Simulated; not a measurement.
# H4SiS8, r2SCAN: a self-consistent calculation at fixed positions

Program: an electronic-structure code (development build), plane waves with its own PAW datasets. The cell is a known structure type with other elements put in, at an estimated volume. It was generated, and needn't be a real material.

## Input

Lengths are in Å, energies in eV and positions fractional. Keys for the starting density, mixing and convergence are left out.

```yaml
crystal:
  lattice:
    - [0.0, 4.559108, 4.559108]
    - [4.559108, 0.0, 4.559108]
    - [4.559108, 4.559108, 0.0]
  atoms:
    - { symbol: H, position: [0.606, 0.606, 0.606] }
    - { symbol: H, position: [0.182, 0.606, 0.606] }
    - { symbol: H, position: [0.606, 0.606, 0.182] }
    - { symbol: H, position: [0.606, 0.182, 0.606] }
    - { symbol: Si, position: [0.0, 0.0, 0.0] }
    - { symbol: S, position: [0.3707, 0.3707, 0.3707] }
    - { symbol: S, position: [0.8879, 0.3707, 0.3707] }
    - { symbol: S, position: [0.3707, 0.3707, 0.8879] }
    - { symbol: S, position: [0.3707, 0.8879, 0.3707] }
    - { symbol: S, position: [0.8642, 0.8642, 0.8642] }
    - { symbol: S, position: [0.4074, 0.8642, 0.8642] }
    - { symbol: S, position: [0.8642, 0.8642, 0.4074] }
    - { symbol: S, position: [0.8642, 0.4074, 0.8642] }
kpoints:
  mp_grid: { grid: [4, 4, 4], shift: [0.0, 0.0, 0.0] }
magnetization:
  spin_polarized: false
scf:
  occupations: { method: fermi_dirac }
  lower_state_search: "off"
hamiltonian:
  pseudopotentials: { kind: paw }
  xc: r2scan
basis:
  ecutwfc: 500
```

## Result

- Free energy: -7936.6221 eV per cell, -610.5094 eV per atom (its zero depends on the PAW datasets)
- Energy extrapolated to zero smearing: -7936.4656 eV per cell
- Valence electrons: 56
- k-points at the start of the run: 8
- Spin: not polarised

Electrons near each atom are the smooth valence density's integral over a sphere (radii in Å: H 0.66, Si 1.40, S 1.32). The spheres may overlap, only waves up to 11 Å⁻¹ are summed, and the values aren't ionic charges.

| Atom | Electrons |
|---|---|
| H 1 | 0.42 |
| H 2 | 0.42 |
| H 3 | 0.42 |
| H 4 | 0.42 |
| Si 5 | 4.02 |
| S 6 | 4.86 |
| S 7 | 4.86 |
| S 8 | 4.86 |
| S 9 | 4.86 |
| S 10 | 5.22 |
| S 11 | 5.22 |
| S 12 | 5.22 |
| S 13 | 5.22 |

Long-wave Fourier components of the smooth valence density, as its integral over the cell times exp(-iG·r), in electrons:

| h k l | d, Å | Re | Im |
|---|---|---|---|
| 0 0 1 | 5.264 | 0.26 | 1.59 |
| 0 1 0 | 5.264 | 0.26 | 1.59 |
| 1 0 0 | 5.264 | 0.26 | 1.59 |
| 1 1 1 | 5.264 | 0.26 | -1.59 |
| 0 1 1 | 4.559 | -0.18 | 0.00 |
| 1 0 1 | 4.559 | -0.18 | 0.00 |
| 1 1 0 | 4.559 | -0.18 | 0.00 |
| 0 1 -1 | 3.224 | 1.48 | 0.00 |
| 1 0 -1 | 3.224 | 1.48 | 0.00 |
| 1 1 2 | 3.224 | 1.48 | 0.00 |
| 1 2 1 | 3.224 | 1.48 | 0.00 |
| 1 -1 0 | 3.224 | 1.48 | 0.00 |
| 2 1 1 | 3.224 | 1.48 | 0.00 |
| 0 1 2 | 2.749 | 1.11 | 0.60 |

This state isn't known to be the ground state.
